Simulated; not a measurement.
# Cs4Ag2Au2Cl12, r2SCAN: a self-consistent calculation at fixed positions

Program: an electronic-structure code (development build), plane waves with its own PAW datasets. The cell is a slab in vacuum. It was generated, and needn't be a real material.

## Input

Lengths are in Å, energies in eV and positions fractional. Keys for the starting density, mixing and convergence are left out.

```yaml
crystal:
  lattice:
    - [7.613345, 0.0, 0.0]
    - [4.037138, -6.266013, 0.0]
    - [0.0, 0.0, 19.387912]
  atoms:
    - { symbol: Cs, position: [0.435441, 0.48133, 0.191242] }
    - { symbol: Cs, position: [0.751295, 0.890904, 0.518645] }
    - { symbol: Cs, position: [0.75184, 0.806785, 0.046601] }
    - { symbol: Cs, position: [0.159373, 0.090739, 0.327633] }
    - { symbol: Ag, position: [0.739796, 0.856881, 0.261763] }
    - { symbol: Ag, position: [0.078749, 0.242192, 0.573893] }
    - { symbol: Au, position: [0.08695, 0.187048, 0.110536] }
    - { symbol: Au, position: [0.416593, 0.477404, 0.417196] }
    - { symbol: Cl, position: [0.253804, 0.300238, 0.0511] }
    - { symbol: Cl, position: [0.619884, 0.699368, 0.354545] }
    - { symbol: Cl, position: [0.407759, 0.004238, 0.188061] }
    - { symbol: Cl, position: [0.752513, 0.418523, 0.504809] }
    - { symbol: Cl, position: [0.928356, 0.045203, 0.196356] }
    - { symbol: Cl, position: [0.324651, 0.355943, 0.493101] }
    - { symbol: Cl, position: [0.818085, 0.305611, 0.030226] }
    - { symbol: Cl, position: [0.113364, 0.676789, 0.353747] }
    - { symbol: Cl, position: [0.927952, 0.503967, 0.191349] }
    - { symbol: Cl, position: [0.225448, 0.882558, 0.51041] }
    - { symbol: Cl, position: [0.289676, 0.854377, 0.032751] }
    - { symbol: Cl, position: [0.634132, 0.172922, 0.346494] }
kpoints:
  mp_grid: { grid: [3, 3, 1], shift: [0.0, 0.0, 0.0] }
magnetization:
  spin_polarized: false
scf:
  occupations: { method: fermi_dirac }
  lower_state_search: "off"
hamiltonian:
  pseudopotentials: { kind: paw }
  xc: r2scan
basis:
  ecutwfc: 500
```

## Result

- Free energy: -77300.7991 eV per cell, -3865.0400 eV per atom (its zero depends on the PAW datasets)
- Energy extrapolated to zero smearing: -77300.6676 eV per cell
- Valence electrons: 196
- k-points at the start of the run: 5
- Spin: not polarised

Electrons near each atom are the smooth valence density's integral over a sphere (radii in Å: Cs 1.40, Ag 1.40, Au 1.40, Cl 1.28). The spheres may overlap, only waves up to 11 Å⁻¹ are summed, and the values aren't ionic charges.

| Atom | Electrons |
|---|---|
| Cs 1 | 6.67 |
| Cs 2 | 6.67 |
| Cs 3 | 6.68 |
| Cs 4 | 6.71 |
| Ag 5 | 17.88 |
| Ag 6 | 17.85 |
| Au 7 | 17.90 |
| Au 8 | 18.08 |
| Cl 9 | 6.32 |
| Cl 10 | 6.18 |
| Cl 11 | 6.23 |
| Cl 12 | 6.18 |
| Cl 13 | 6.19 |
| Cl 14 | 6.55 |
| Cl 15 | 6.22 |
| Cl 16 | 6.26 |
| Cl 17 | 6.22 |
| Cl 18 | 6.16 |
| Cl 19 | 6.16 |
| Cl 20 | 6.26 |

Long-wave Fourier components of the smooth valence density, as the integral over the cell of the density times exp(-iG·r), in electrons:

| h k l | d, Å | Re | Im |
|---|---|---|---|
| 0 0 1 | 19.388 | -26.8 | -89.5 |
| 0 0 2 | 9.694 | 26.2 | -22.7 |
| 1 1 0 | 6.612 | -11.4 | -17.4 |
| 0 0 3 | 6.463 | -12.7 | -5.64 |
| 1 0 0 | 6.400 | 12.4 | -8.22 |
| 0 1 0 | 6.266 | 7.06 | -21.3 |
| 1 1 1 | 6.258 | -2.03 | -9.57 |
| 1 1 -1 | 6.258 | -19.1 | -21.3 |
| 1 0 1 | 6.077 | 21.1 | 11.0 |
| 1 0 -1 | 6.077 | 4.48 | -0.98 |
| 0 1 1 | 5.962 | 25.0 | -7.81 |
| 0 1 -1 | 5.962 | 9.37 | 9.10 |
| 1 1 2 | 5.463 | -27.0 | 3.66 |
| 1 1 -2 | 5.463 | 52.4 | -38.2 |

This state isn't known to be the ground state.
